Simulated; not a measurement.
# S8Tl6Sb2, a composed functional: a self-consistent calculation at fixed positions

Program: an electronic-structure code (development build), plane waves with its own PAW datasets. The cell is a crystal's, with a point defect. It was generated, and needn't be a real material.

## Input

Lengths are in Å, energies in eV and positions fractional. Keys for the starting density, mixing and convergence are left out.

```yaml
crystal:
  lattice:
    - [6.152271, 0.010736, 0.037302]
    - [-1.489144, 6.019853, -0.03859]
    - [-1.621666, -1.41472, 11.219786]
  atoms:
    - { symbol: S, position: [0.520387, 0.059939, 0.056577] }
    - { symbol: Tl, position: [0.028203, 0.954019, 0.48244] }
    - { symbol: S, position: [0.830074, 0.277029, 0.734025] }
    - { symbol: Sb, position: [0.990969, 0.447719, 0.581878] }
    - { symbol: Tl, position: [0.561643, 0.515681, 0.982368] }
    - { symbol: Tl, position: [0.488662, 0.511782, 0.493621] }
    - { symbol: S, position: [0.082002, 0.20528, 0.258371] }
    - { symbol: S, position: [0.823276, 0.909541, 0.719965] }
    - { symbol: Tl, position: [0.976266, 0.988634, 0.003232] }
    - { symbol: Sb, position: [0.705893, 0.230359, 0.246807] }
    - { symbol: S, position: [0.555755, 0.043821, 0.390556] }
    - { symbol: S, position: [0.026652, 0.436778, 0.916798] }
    - { symbol: S, position: [0.708558, 0.592194, 0.268552] }
    - { symbol: Tl, position: [0.23341, 0.696203, 0.201634] }
    - { symbol: S, position: [0.459214, 0.293802, 0.7171] }
    - { symbol: Tl, position: [0.319385, 0.80436, 0.774882] }
kpoints:
  mp_grid: { grid: [3, 3, 2], shift: [0.5, 0.0, 0.0] }
magnetization:
  spin_polarized: false
scf:
  occupations: { method: fermi_dirac }
  lower_state_search: "off"
hamiltonian:
  pseudopotentials: { kind: paw }
  xc: { exchange: r2scan, correlation: pbesol }
basis:
  ecutwfc: 500
```

## Result

- Free energy: -89125.3334 eV per cell, -5570.3333 eV per atom (its zero depends on the PAW datasets)
- Energy extrapolated to zero smearing: -89125.3025 eV per cell
- Valence electrons: 156
- k-points at the start of the run: 10
- Spin: not polarised

Electrons near each atom are the smooth valence density's integral over a sphere (radii in Å: S 1.32, Tl 1.40, Sb 1.40). The spheres may overlap, only waves up to 11 Å⁻¹ are summed, and the values aren't ionic charges.

| Atom | Electrons |
|---|---|
| S 1 | 5.37 |
| Tl 2 | 11.18 |
| S 3 | 5.43 |
| Sb 4 | 13.16 |
| Tl 5 | 11.18 |
| Tl 6 | 11.19 |
| S 7 | 5.36 |
| S 8 | 5.20 |
| Tl 9 | 11.19 |
| Sb 10 | 13.45 |
| S 11 | 5.41 |
| S 12 | 5.22 |
| S 13 | 5.45 |
| Tl 14 | 11.16 |
| S 15 | 5.19 |
| Tl 16 | 11.19 |

Long-wave Fourier components of the smooth valence density, as the integral over the cell of the density times exp(-iG·r), in electrons:

| h k l | d, Å | Re | Im |
|---|---|---|---|
| 0 0 1 | 11.222 | -4.46 | -4.85 |
| 0 1 0 | 5.972 | -6.85 | -4.39 |
| 1 0 0 | 5.894 | 4.50 | 6.45 |
| 0 0 2 | 5.611 | 1.29 | -6.26 |
| 1 0 -1 | 5.610 | -14.3 | -5.37 |
| 0 1 -1 | 5.580 | 13.7 | 9.18 |
| 0 1 1 | 5.009 | 0.71 | -0.20 |
| 1 0 1 | 4.899 | 0.22 | 5.77 |
| 1 -1 0 | 4.859 | -8.30 | 1.12 |
| 1 -1 -1 | 4.507 | 4.10 | -2.70 |
| 1 0 -2 | 4.443 | 9.69 | 10.0 |
| 1 -1 1 | 4.412 | -2.13 | 2.86 |
| 0 1 -2 | 4.383 | -2.97 | -4.16 |
| 0 1 2 | 3.848 | -6.98 | 9.86 |

This state isn't known to be the ground state.
